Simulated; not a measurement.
# Be2F6In2Sb2, r2SCAN: a self-consistent calculation at fixed positions

Program: an electronic-structure code (development build), plane waves with its own PAW datasets. The cell is a known structure type with other elements put in, at an estimated volume. It was generated, and needn't be a real material.

## Input

Lengths are in Å, energies in eV and positions fractional. Keys for the starting density, mixing and convergence are left out.

```yaml
crystal:
  lattice:
    - [6.928575, 0.0, 0.0]
    - [-0.944108, 3.878764, 0.0]
    - [-2.728521, -2.163268, 7.194679]
  atoms:
    - { symbol: Be, position: [0.7687, 0.4343, 0.0704] }
    - { symbol: Be, position: [0.2313, 0.5657, 0.9296] }
    - { symbol: F, position: [0.435, 0.403, 0.32] }
    - { symbol: F, position: [0.565, 0.597, 0.68] }
    - { symbol: In, position: [0.6864, 0.0097, 0.3447] }
    - { symbol: In, position: [0.3136, 0.9903, 0.6553] }
    - { symbol: Sb, position: [0.1626, 0.3091, 0.2099] }
    - { symbol: Sb, position: [0.8374, 0.6909, 0.7901] }
    - { symbol: F, position: [0.125, 0.306, 0.415] }
    - { symbol: F, position: [0.875, 0.694, 0.585] }
    - { symbol: F, position: [0.236, 0.764, 0.301] }
    - { symbol: F, position: [0.764, 0.236, 0.699] }
kpoints:
  mp_grid: { grid: [3, 5, 3], shift: [0.5, 0.5, 0.0] }
magnetization:
  spin_polarized: false
scf:
  occupations: { method: cold, width: 0.012 }
  lower_state_search: "off"
hamiltonian:
  pseudopotentials: { kind: paw }
  xc: r2scan
basis:
  ecutwfc: 500
```

## Result

- Free energy: -29254.8281 eV per cell, -2437.9023 eV per atom (its zero depends on the PAW datasets)
- Energy extrapolated to zero smearing: -29254.8281 eV per cell
- Valence electrons: 102
- k-points at the start of the run: 23
- Spin: not polarised

Electrons near each atom are the smooth valence density's integral over a sphere (radii in Å: Be 1.31, F 0.96, In 1.40, Sb 1.40). The spheres may overlap, only waves up to 11 Å⁻¹ are summed, and the values aren't ionic charges.

| Atom | Electrons |
|---|---|
| Be 1 | 1.33 |
| Be 2 | 1.33 |
| F 3 | 6.96 |
| F 4 | 6.96 |
| In 5 | 11.28 |
| In 6 | 11.28 |
| Sb 7 | 15.18 |
| Sb 8 | 15.18 |
| F 9 | 6.91 |
| F 10 | 6.91 |
| F 11 | 6.97 |
| F 12 | 6.97 |

Long-wave Fourier components of the smooth valence density, as its integral over the cell times exp(-iG·r), in electrons:

| h k l | d, Å | Re | Im |
|---|---|---|---|
| 0 0 1 | 7.195 | -24.7 | 0.00 |
| 1 0 0 | 6.163 | 3.52 | 0.00 |
| 1 0 -1 | 6.031 | 29.9 | 0.00 |
| 1 0 1 | 3.959 | -18.5 | 0.00 |
| 1 0 -2 | 3.855 | 8.13 | 0.00 |
| 0 1 -1 | 3.773 | 14.8 | 0.00 |
| 1 -1 0 | 3.764 | 8.87 | 0.00 |
| 0 1 0 | 3.715 | -3.90 | 0.00 |
| 0 0 2 | 3.597 | -34.0 | 0.00 |
| 1 -1 1 | 3.400 | 29.4 | 0.00 |
| 2 0 -1 | 3.365 | 29.9 | 0.00 |
| 1 -1 -1 | 3.274 | -26.2 | 0.00 |
| 2 0 0 | 3.081 | -23.0 | 0.00 |
| 0 1 -2 | 3.062 | 2.84 | 0.00 |

This state isn't known to be the ground state.
